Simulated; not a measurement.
# O2Cr, r2SCAN: a self-consistent calculation at fixed positions

Program: an electronic-structure code (development build), plane waves with its own PAW datasets. The system is an isolated atom, molecule or cluster in a periodic box.

## Input

Lengths are in Å, energies in eV and positions fractional. Keys for the starting density, mixing and convergence are left out.

```yaml
crystal:
  lattice:
    - [12.312353, 0.0, 0.0]
    - [0.0, 12.312353, 0.0]
    - [0.0, 0.0, 12.312353]
  atoms:
    - { symbol: O, position: [0.5, 0.5, 0.5] }
    - { symbol: Cr, position: [0.5, 0.600693964, 0.418304322], spin: 3 }
    - { symbol: O, position: [0.600693964, 0.600693964, 0.336608644] }
kpoints:
  mp_grid: { grid: [1, 1, 1], shift: [0.0, 0.0, 0.0] }
magnetization:
  spin_polarized: true
scf:
  occupations: { method: fermi_dirac }
hamiltonian:
  pseudopotentials: { kind: paw }
  xc: r2scan
basis:
  ecutwfc: 500
```

## Result

- Free energy: -4515.8621 eV per cell, -1505.2874 eV per atom (its zero depends on the PAW datasets)
- Energy extrapolated to zero smearing: -4515.8613 eV per cell
- Valence electrons: 26
- k-points at the start of the run: 1
- Spin: collinear
- Total spin moment of the cell: about 2.0 μB

Electrons near each atom are the smooth valence density's integral over a sphere (radii in Å: O 0.95, Cr 1.40). The spheres may overlap, only waves up to 11 Å⁻¹ are summed, and the values aren't ionic charges. The spin moments are the program's own, from other spheres that don't overlap.

| Atom | Electrons | Spin moment, μB |
|---|---|---|
| O 1 | 5.67 | -0.13 |
| Cr 2 | 15.11 | 1.30 |
| O 3 | 5.67 | -0.13 |

Long-wave Fourier components of the smooth valence density, as its integral over the cell times exp(-iG·r), in electrons:

| h k l | d, Å | Re | Im |
|---|---|---|---|
| 0 0 1 | 12.312 | -20.7 | -11.7 |
| 0 1 0 | 12.312 | -21.7 | 11.2 |
| 1 0 0 | 12.312 | -24.2 | 3.78 |
| 0 1 1 | 8.706 | 24.2 | 0.93 |
| 0 1 -1 | 8.706 | 10.8 | -17.5 |
| 1 0 1 | 8.706 | 22.7 | 8.44 |
| 1 0 -1 | 8.706 | 16.5 | -12.3 |
| 1 1 0 | 8.706 | 18.0 | -13.2 |
| 1 -1 0 | 8.706 | 22.5 | 7.35 |
| 1 1 1 | 7.109 | -23.9 | 2.87 |
| 1 1 -1 | 7.109 | -7.07 | 15.6 |
| 1 -1 1 | 7.109 | -14.3 | -16.3 |
| 1 -1 -1 | 7.109 | -21.3 | 3.78 |
| 0 0 2 | 6.156 | 9.31 | 15.4 |

This state isn't known to be the ground state.
